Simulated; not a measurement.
# Y3Ag3Mg3, PBEsol: a self-consistent calculation at fixed positions

Program: an electronic-structure code (development build), plane waves with its own PAW datasets. The cell is strained, with displaced atoms. It was generated, and needn't be a real material.

## Input

Lengths are in Å, energies in eV and positions fractional. Keys for the starting density, mixing and convergence are left out.

```yaml
crystal:
  lattice:
    - [4.003163, 6.958561, 0.005452]
    - [-3.916692, 6.908637, -0.02525]
    - [0.016583, -0.006174, 4.28338]
  atoms:
    - { symbol: "Y", position: [0.619422, 0.397322, 0.507608] }
    - { symbol: "Y", position: [0.428987, 0.99712, 0.484373] }
    - { symbol: "Y", position: [0.024014, 0.597766, 0.536052] }
    - { symbol: Ag, position: [0.352057, 0.313152, 0.998207] }
    - { symbol: Ag, position: [0.639827, 0.67749, 0.984418] }
    - { symbol: Ag, position: [0.027238, 0.991982, 0.518879] }
    - { symbol: Mg, position: [0.254251, 0.746402, 0.999248] }
    - { symbol: Mg, position: [0.772026, 0.995124, 0.056678] }
    - { symbol: Mg, position: [0.989453, 0.277612, 0.042412] }
kpoints:
  mp_grid: { grid: [3, 3, 4], shift: [0.0, 0.0, 0.5] }
magnetization:
  spin_polarized: false
scf:
  occupations: { method: fermi_dirac }
  lower_state_search: "off"
hamiltonian:
  pseudopotentials: { kind: paw }
  xc: pbesol
basis:
  ecutwfc: 420
```

## Result

- Free energy: -39689.8406 eV per cell, -4409.9823 eV per atom (its zero depends on the PAW datasets)
- Energy extrapolated to zero smearing: -39689.6980 eV per cell
- Valence electrons: 120
- k-points at the start of the run: 18
- Spin: not polarised

Electrons near each atom are the smooth valence density's integral over a sphere (radii in Å: Y 1.40, Ag 1.40, Mg 1.40). The spheres may overlap, only waves up to 11 Å⁻¹ are summed, and the values aren't ionic charges.

| Atom | Electrons |
|---|---|
| Y 1 | 8.71 |
| Y 2 | 8.71 |
| Y 3 | 8.70 |
| Ag 4 | 18.06 |
| Ag 5 | 18.08 |
| Ag 6 | 18.09 |
| Mg 7 | 8.90 |
| Mg 8 | 8.88 |
| Mg 9 | 8.86 |

Long-wave Fourier components of the smooth valence density, as its integral over the cell times exp(-iG·r), in electrons:

| h k l | d, Å | Re | Im |
|---|---|---|---|
| 1 1 0 | 6.933 | 4.72 | -1.73 |
| 1 0 0 | 6.914 | -0.21 | -2.08 |
| 0 1 0 | 6.840 | 4.68 | 0.81 |
| 0 0 1 | 4.283 | 17.7 | -0.19 |
| 2 1 0 | 4.014 | 30.9 | 0.11 |
| 1 2 0 | 3.970 | 26.8 | 6.28 |
| 1 -1 0 | 3.960 | 23.9 | 0.04 |
| 1 0 1 | 3.650 | -17.3 | 1.21 |
| 1 1 -1 | 3.649 | -16.5 | -0.79 |
| 0 1 -1 | 3.644 | -12.6 | 2.97 |
| 1 1 1 | 3.639 | -14.9 | 0.86 |
| 1 0 -1 | 3.633 | -21.1 | 1.18 |
| 0 1 1 | 3.617 | -20.1 | -3.71 |
| 2 2 0 | 3.467 | 0.04 | -4.38 |

This state isn't known to be the ground state.
